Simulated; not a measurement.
# Te6Cr2Ge2, a composed functional: a self-consistent calculation at fixed positions

Program: an electronic-structure code (development build), plane waves with its own PAW datasets. The cell is strained, with displaced atoms. It was generated, and needn't be a real material.

## Input

Lengths are in Å, energies in eV and positions fractional. Keys for the starting density, mixing and convergence are left out.

```yaml
crystal:
  lattice:
    - [6.785918, -0.038411, 0.140296]
    - [-3.426224, 6.073511, -0.051286]
    - [-3.263635, 2.059105, 6.659155]
  atoms:
    - { symbol: Te, position: [0.915079, 0.698358, 0.757012] }
    - { symbol: Te, position: [0.278933, 0.422448, 0.764138] }
    - { symbol: Te, position: [0.542869, 0.072169, 0.758373] }
    - { symbol: Te, position: [0.082644, 0.279298, 0.259632] }
    - { symbol: Te, position: [0.728799, 0.544736, 0.256971] }
    - { symbol: Te, position: [0.438871, 0.931463, 0.202283] }
    - { symbol: Cr, position: [0.342811, 0.661715, 0.998753] }
    - { symbol: Cr, position: [0.6652, 0.324662, 0.997406] }
    - { symbol: Ge, position: [0.061453, 0.951828, 0.176926] }
    - { symbol: Ge, position: [0.929999, 0.065843, 0.824892] }
kpoints:
  mp_grid: { grid: [3, 3, 3], shift: [0.0, 0.0, 0.0] }
magnetization:
  spin_polarized: false
scf:
  occupations: { method: tetrahedron }
  lower_state_search: "off"
hamiltonian:
  pseudopotentials: { kind: paw }
  xc: { exchange: r2scan, correlation: pbe }
basis:
  ecutwfc: 500
```

## Result

- Free energy: -57333.6968 eV per cell, -5733.3697 eV per atom (its zero depends on the PAW datasets)
- Valence electrons: 152
- k-points at the start of the run: 14
- Spin: not polarised

Electrons near each atom are the smooth valence density's integral over a sphere (radii in Å: Te 1.40, Cr 1.40, Ge 1.40). The spheres may overlap, only waves up to 11 Å⁻¹ are summed, and the values aren't ionic charges.

| Atom | Electrons |
|---|---|
| Te 1 | 14.08 |
| Te 2 | 14.19 |
| Te 3 | 14.21 |
| Te 4 | 14.13 |
| Te 5 | 14.12 |
| Te 6 | 14.25 |
| Cr 7 | 13.17 |
| Cr 8 | 13.28 |
| Ge 9 | 13.13 |
| Ge 10 | 13.17 |

Long-wave Fourier components of the smooth valence density, as the integral over the cell of the density times exp(-iG·r), in electrons:

| h k l | d, Å | Re | Im |
|---|---|---|---|
| 0 0 1 | 6.719 | 42.1 | 0.82 |
| 0 1 0 | 5.787 | 3.74 | -5.11 |
| 1 0 0 | 5.713 | 3.13 | -0.23 |
| 1 -1 -1 | 5.652 | 0.92 | 2.25 |
| 0 1 1 | 5.205 | 5.05 | -0.15 |
| 1 -1 0 | 5.197 | 0.24 | -1.74 |
| 1 0 -1 | 4.999 | -3.00 | 0.48 |
| 1 0 1 | 3.905 | -10.4 | -3.28 |
| 0 1 -1 | 3.860 | -1.14 | 1.51 |
| 1 -1 -2 | 3.783 | -4.13 | -2.61 |
| 1 -2 -1 | 3.486 | 13.7 | 3.22 |
| 1 1 0 | 3.451 | 6.55 | -2.40 |
| 2 -1 -1 | 3.391 | 12.2 | 1.40 |
| 1 -1 1 | 3.389 | -14.4 | 0.85 |

This state isn't known to be the ground state. Spin polarisation was switched off, and a magnetic state may lie much lower.
